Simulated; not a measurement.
# Si4N6Na2, PBE: a self-consistent calculation at fixed positions

Program: an electronic-structure code (development build), plane waves with its own PAW datasets. The cell is strained, with displaced atoms. It was generated, and needn't be a real material.

## Input

Lengths are in Å, energies in eV and positions fractional. Keys for the starting density, mixing and convergence are left out.

```yaml
crystal:
  lattice:
    - [4.687412, 2.749335, -0.012]
    - [4.678203, -2.733488, 0.012837]
    - [-0.000431, 0.02202, -4.81071]
  atoms:
    - { symbol: Si, position: [0.02229, 0.317747, 0.994428] }
    - { symbol: Si, position: [0.980601, 0.674673, 0.503334] }
    - { symbol: Si, position: [0.67857, 0.981561, 0.992305] }
    - { symbol: Si, position: [0.321377, 0.018936, 0.503902] }
    - { symbol: "N", position: [0.069721, 0.382055, 0.630406] }
    - { symbol: "N", position: [0.93003, 0.628452, 0.134329] }
    - { symbol: "N", position: [0.63425, 0.920559, 0.627524] }
    - { symbol: "N", position: [0.374366, 0.071098, 0.127195] }
    - { symbol: "N", position: [0.198655, 0.805819, 0.517589] }
    - { symbol: "N", position: [0.797799, 0.202475, 0.037271] }
    - { symbol: Na, position: [0.331744, 0.660978, 0.027248] }
    - { symbol: Na, position: [0.66033, 0.338187, 0.529651] }
kpoints:
  mp_grid: { grid: [4, 4, 4], shift: [0.5, 0.0, 0.0] }
magnetization:
  spin_polarized: false
scf:
  occupations: { method: fermi_dirac }
  lower_state_search: "off"
hamiltonian:
  pseudopotentials: { kind: paw }
  xc: pbe
basis:
  ecutwfc: 420
```

## Result

- Free energy: -7829.8907 eV per cell, -652.4909 eV per atom (its zero depends on the PAW datasets)
- Energy extrapolated to zero smearing: -7829.8907 eV per cell
- Valence electrons: 64
- k-points at the start of the run: 32
- Spin: not polarised

Electrons near each atom are the smooth valence density's integral over a sphere (radii in Å: Si 1.40, N 1.02, Na 1.40). The spheres may overlap, only waves up to 11 Å⁻¹ are summed, and the values aren't ionic charges.

| Atom | Electrons |
|---|---|
| Si 1 | 5.87 |
| Si 2 | 6.25 |
| Si 3 | 5.96 |
| Si 4 | 5.90 |
| N 5 | 5.40 |
| N 6 | 5.32 |
| N 7 | 5.37 |
| N 8 | 5.32 |
| N 9 | 5.32 |
| N 10 | 5.31 |
| Na 11 | 8.52 |
| Na 12 | 8.49 |

Long-wave Fourier components of the smooth valence density, as the integral over the cell of the density times exp(-iG·r), in electrons:

| h k l | d, Å | Re | Im |
|---|---|---|---|
| 0 0 1 | 4.811 | -0.12 | -0.25 |
| 1 0 0 | 4.739 | -0.71 | -0.03 |
| 0 1 0 | 4.725 | -1.26 | 0.30 |
| 1 1 0 | 4.683 | 2.99 | 0.54 |
| 1 0 1 | 3.389 | -2.53 | -4.36 |
| 0 1 -1 | 3.384 | -2.30 | 3.79 |
| 1 0 -1 | 3.363 | 2.49 | -4.07 |
| 0 1 1 | 3.357 | 2.37 | 3.32 |
| 1 1 -1 | 3.356 | 0.02 | 0.74 |
| 1 1 1 | 3.355 | 0.13 | -0.18 |
| 1 -1 0 | 2.741 | -16.5 | -0.28 |
| 2 1 0 | 2.717 | -9.82 | -0.22 |
| 1 2 0 | 2.709 | -9.71 | -0.68 |
| 0 0 2 | 2.405 | 17.8 | -17.7 |

This state isn't known to be the ground state.
